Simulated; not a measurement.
# Bi2CF5, r2SCAN0: a self-consistent calculation at fixed positions

Program: an electronic-structure code (development build), plane waves with its own PAW datasets. The cell is a known structure type with other elements put in, at an estimated volume. It was generated, and needn't be a real material.

## Input

Lengths are in Å, energies in eV and positions fractional. Keys for the starting density, mixing and convergence are left out.

```yaml
crystal:
  lattice:
    - [0.0, 4.046414, 0.0]
    - [4.049557, 0.0, 0.0]
    - [2.024779, 2.023207, -7.163997]
  atoms:
    - { symbol: Bi, position: [0.0, 0.0, 0.0] }
    - { symbol: Bi, position: [0.68433, 0.68433, 0.63134] }
    - { symbol: C, position: [0.338, 0.338, 0.324] }
    - { symbol: F, position: [0.604, 0.104, 0.792] }
    - { symbol: F, position: [0.102, 0.602, 0.796] }
    - { symbol: F, position: [0.591, 0.305, 0.39] }
    - { symbol: F, position: [0.019, 0.305, 0.39] }
    - { symbol: F, position: [0.443, 0.443, 0.114] }
kpoints:
  mp_grid: { grid: [3, 3, 2], shift: [0, 0, 0] }
magnetization:
  spin_polarized: false
scf:
  occupations: { method: fermi_dirac }
hamiltonian:
  pseudopotentials: { kind: paw }
  xc: r2scan0
basis:
  ecutwfc: 500
```

## Result

The hybrid ran on the mesh above. Its free energy and density were then corrected to a 5×5×3 mesh, by adding the change that an r2SCAN run showed between the two meshes.

- Free energy: -29101.2777 eV per cell, -3637.6597 eV per atom (its zero depends on the PAW datasets)
- Valence electrons: 69
- k-points at the start of the run: 10
- Spin: not polarised

Electrons near each atom are the smooth valence density's integral over a sphere (radii in Å: Bi 1.40, C 1.06, F 0.96). The spheres may overlap, only waves up to 11 Å⁻¹ are summed, and the values aren't ionic charges.

| Atom | Electrons |
|---|---|
| Bi 1 | 12.59 |
| Bi 2 | 12.62 |
| C 3 | 5.76 |
| F 4 | 6.76 |
| F 5 | 6.75 |
| F 6 | 7.05 |
| F 7 | 7.05 |
| F 8 | 6.76 |

Long-wave Fourier components of the smooth valence density, as its integral over the cell times exp(-iG·r), in electrons:

| h k l | d, Å | Re | Im |
|---|---|---|---|
| 0 0 1 | 7.164 | 1.17 | 6.42 |
| 0 1 0 | 3.897 | -5.03 | -6.32 |
| 0 1 1 | 3.897 | -5.02 | 6.33 |
| 1 0 0 | 3.894 | -0.18 | 7.14 |
| 1 0 1 | 3.894 | -0.18 | -7.14 |
| 0 0 2 | 3.582 | -0.01 | 4.54 |
| 0 1 -1 | 3.089 | 24.2 | -2.09 |
| 0 1 2 | 3.089 | 24.2 | 2.08 |
| 1 0 2 | 3.087 | 13.3 | 9.02 |
| 1 0 -1 | 3.087 | 13.3 | -9.02 |
| 1 1 1 | 2.862 | 8.93 | 0.01 |
| 1 -1 0 | 2.862 | 9.02 | -0.01 |
| 1 1 0 | 2.658 | 4.13 | 8.19 |
| 1 -1 1 | 2.658 | 4.15 | -8.17 |

This state isn't known to be the ground state.
